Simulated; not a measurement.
# AgEr, PBE: a self-consistent calculation at fixed positions

Program: an electronic-structure code (development build), plane waves with its own PAW datasets. The cell is strained, with displaced atoms. It was generated, and needn't be a real material.

## Input

Lengths are in Å, energies in eV and positions fractional. Keys for the starting density, mixing and convergence are left out.

```yaml
crystal:
  lattice:
    - [3.628838, -0.010482, -0.067097]
    - [-0.010482, 3.561772, 0.043489]
    - [-0.067097, 0.043489, 3.435666]
  atoms:
    - { symbol: Ag, position: [0.009608, 0.991765, 0.021364] }
    - { symbol: Er, position: [0.490527, 0.489761, 0.487901], spin: -6.0 }
kpoints:
  mp_grid: { grid: [5, 5, 5], shift: [0.5, 0.0, 0.0] }
magnetization:
  spin_polarized: true
scf:
  occupations: { method: fermi_dirac }
hamiltonian:
  pseudopotentials: { kind: paw }
  xc: pbe
basis:
  ecutwfc: 420
```

## Result

- Free energy: -19678.4048 eV per cell, -9839.2024 eV per atom (its zero depends on the PAW datasets)
- Energy extrapolated to zero smearing: -19678.3294 eV per cell
- Valence electrons: 41
- k-points at the start of the run: 63
- Spin: collinear
- Total spin moment of the cell: about -2.5 μB

Electrons near each atom are the smooth valence density's integral over a sphere (radii in Å: Ag 1.40, Er 1.40). The spheres may overlap, only waves up to 11 Å⁻¹ are summed, and the values aren't ionic charges. The spin moments are the program's own, from other spheres that don't overlap.

| Atom | Electrons | Spin moment, μB |
|---|---|---|
| Ag 1 | 18.19 | 0.00 |
| Er 2 | 19.97 | -2.53 |

Long-wave Fourier components of the smooth valence density, as its integral over the cell times exp(-iG·r), in electrons:

| h k l | d, Å | Re | Im |
|---|---|---|---|
| 1 0 0 | 3.627 | -1.88 | -1.83 |
| 0 1 0 | 3.561 | -1.87 | -0.30 |
| 0 0 1 | 3.433 | -1.94 | -3.05 |
| 1 -1 0 | 2.547 | 23.8 | -1.29 |
| 1 0 -1 | 2.542 | 23.8 | 0.59 |
| 1 1 0 | 2.534 | 23.6 | 1.49 |
| 0 1 1 | 2.503 | 23.3 | 0.88 |
| 1 0 1 | 2.447 | 22.7 | -0.36 |
| 0 1 -1 | 2.442 | 22.8 | 1.80 |
| 1 -1 -1 | 2.091 | -2.01 | 1.07 |
| 1 1 -1 | 2.048 | -2.09 | 0.56 |
| 1 1 1 | 2.030 | -1.91 | -3.28 |
| 1 -1 1 | 2.004 | -2.25 | -2.75 |
| 2 0 0 | 1.813 | 16.1 | 0.20 |

This state isn't known to be the ground state. An open f shell has many self-consistent states, and a run often ends in a higher one.
